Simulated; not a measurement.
# I2O2Cl2, PBE: a self-consistent calculation at fixed positions

Program: an electronic-structure code (development build), plane waves with its own PAW datasets. The cell is a known structure type with other elements put in, at an estimated volume. It was generated, and needn't be a real material.

## Input

Lengths are in Å, energies in eV and positions fractional. Keys for the starting density, mixing and convergence are left out.

```yaml
crystal:
  lattice:
    - [4.011322, 0.0, 0.0]
    - [0.0, 3.577398, 0.0]
    - [0.0, 0.0, 8.568516]
  atoms:
    - { symbol: I, position: [0.0, 0.5, 0.113] }
    - { symbol: I, position: [0.5, 0.0, 0.887] }
    - { symbol: O, position: [0.0, 0.0, 0.98] }
    - { symbol: O, position: [0.5, 0.5, 0.02] }
    - { symbol: Cl, position: [0.0, 0.0, 0.336] }
    - { symbol: Cl, position: [0.5, 0.5, 0.664] }
kpoints:
  mp_grid: { grid: [5, 5, 2], shift: [0.5, 0.0, 0.5] }
magnetization:
  spin_polarized: false
scf:
  occupations: { method: fermi_dirac }
  lower_state_search: "off"
hamiltonian:
  pseudopotentials: { kind: paw }
  xc: pbe
basis:
  ecutwfc: 420
```

## Result

- Free energy: -18309.2939 eV per cell, -3051.5490 eV per atom (its zero depends on the PAW datasets)
- Energy extrapolated to zero smearing: -18309.2473 eV per cell
- Valence electrons: 60
- k-points at the start of the run: 9
- Spin: not polarised

Electrons near each atom are the smooth valence density's integral over a sphere (radii in Å: I 1.40, O 0.95, Cl 1.28). The spheres may overlap, only waves up to 11 Å⁻¹ are summed, and the values aren't ionic charges.

| Atom | Electrons |
|---|---|
| I 1 | 15.25 |
| I 2 | 15.25 |
| O 3 | 5.75 |
| O 4 | 5.75 |
| Cl 5 | 6.19 |
| Cl 6 | 6.19 |

Long-wave Fourier components of the smooth valence density, as its integral over the cell times exp(-iG·r), in electrons:

| h k l | d, Å | Re | Im |
|---|---|---|---|
| 0 0 1 | 8.569 | 28.4 | 0.00 |
| 0 0 2 | 4.284 | 9.03 | 0.00 |
| 1 0 1 | 3.633 | 0.00 | -21.2 |
| 1 0 -1 | 3.633 | 0.00 | 21.2 |
| 0 1 1 | 3.301 | 0.00 | 8.38 |
| 0 1 -1 | 3.301 | 0.00 | -8.38 |
| 1 0 2 | 2.928 | 0.00 | -11.3 |
| 1 0 -2 | 2.928 | 0.00 | 11.3 |
| 0 0 3 | 2.856 | 4.33 | 0.00 |
| 0 1 2 | 2.746 | 0.00 | 25.8 |
| 0 1 -2 | 2.746 | 0.00 | -25.8 |
| 1 1 0 | 2.670 | -4.18 | 0.00 |
| 1 -1 0 | 2.670 | -4.18 | 0.00 |
| 1 1 1 | 2.549 | -8.00 | 0.00 |

This state isn't known to be the ground state.
